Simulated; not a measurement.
# YRh3B, PBE: a self-consistent calculation at fixed positions

Program: an electronic-structure code (development build), plane waves with its own PAW datasets. The cell matches entry 1511319 of the Crystallography Open Database, at 1.017 times its volume per atom.

## Input

Lengths are in Å, energies in eV and positions fractional. Keys for the starting density, mixing and convergence are left out.

```yaml
crystal:
  lattice:
    - [4.18773528, 0.0, 0.0]
    - [0.0, 4.18773528, 0.0]
    - [0.0, 0.0, 4.18773528]
  atoms:
    - { symbol: "Y", position: [0.0, 0.0, 0.0] }
    - { symbol: Rh, position: [0.0, 0.5, 0.5], spin: 1, spin_axis: [1.0, 0.0, 0.0] }
    - { symbol: Rh, position: [0.5, 0.0, 0.5], spin: 1, spin_axis: [-0.5, 0.86602, 0.0] }
    - { symbol: Rh, position: [0.5, 0.5, 0.0], spin: 1, spin_axis: [-0.49999, -0.86603, 0.0] }
    - { symbol: B, position: [0.5, 0.5, 0.5] }
kpoints:
  mp_grid: { grid: [4, 4, 4], shift: [0.0, 0.0, 0.0] }
magnetization:
  noncollinear: true
  spin_orbit: false
scf:
  occupations: { method: methfessel_paxton, width: 0.0687 }
hamiltonian:
  pseudopotentials: { kind: paw }
  xc: pbe
basis:
  ecutwfc: 420
```

## Result

- Free energy: -23217.1900 eV per cell, -4643.4380 eV per atom (its zero depends on the PAW datasets)
- Energy extrapolated to zero smearing: -23217.1895 eV per cell
- Valence electrons: 65
- k-points at the start of the run: 27
- Spin: spinor wavefunctions, with every site's spin moment under 0.01 μB

Electrons near each atom are the smooth valence density's integral over a sphere (radii in Å: Y 1.40, Rh 1.40, B 1.15). The spheres may overlap, only waves up to 11 Å⁻¹ are summed, and the values aren't ionic charges.

| Atom | Electrons |
|---|---|
| Y 1 | 9.00 |
| Rh 2 | 16.47 |
| Rh 3 | 16.47 |
| Rh 4 | 16.47 |
| B 5 | 3.42 |

Long-wave Fourier components of the smooth valence density, as its integral over the cell times exp(-iG·r), in electrons:

| h k l | d, Å | Re | Im |
|---|---|---|---|
| 0 0 1 | 4.188 | -8.04 | 0.00 |
| 0 1 0 | 4.188 | -8.04 | 0.00 |
| 1 0 0 | 4.188 | -8.04 | 0.00 |
| 0 1 1 | 2.961 | -4.13 | 0.00 |
| 0 1 -1 | 2.961 | -4.13 | 0.00 |
| 1 0 1 | 2.961 | -4.13 | 0.00 |
| 1 0 -1 | 2.961 | -4.13 | 0.00 |
| 1 1 0 | 2.961 | -4.13 | 0.00 |
| 1 -1 0 | 2.961 | -4.13 | 0.00 |
| 1 1 1 | 2.418 | 28.8 | 0.00 |
| 1 1 -1 | 2.418 | 28.8 | 0.00 |
| 1 -1 1 | 2.418 | 28.8 | 0.00 |
| 1 -1 -1 | 2.418 | 28.8 | 0.00 |
| 0 0 2 | 2.094 | 25.0 | 0.00 |

This state isn't known to be the ground state.
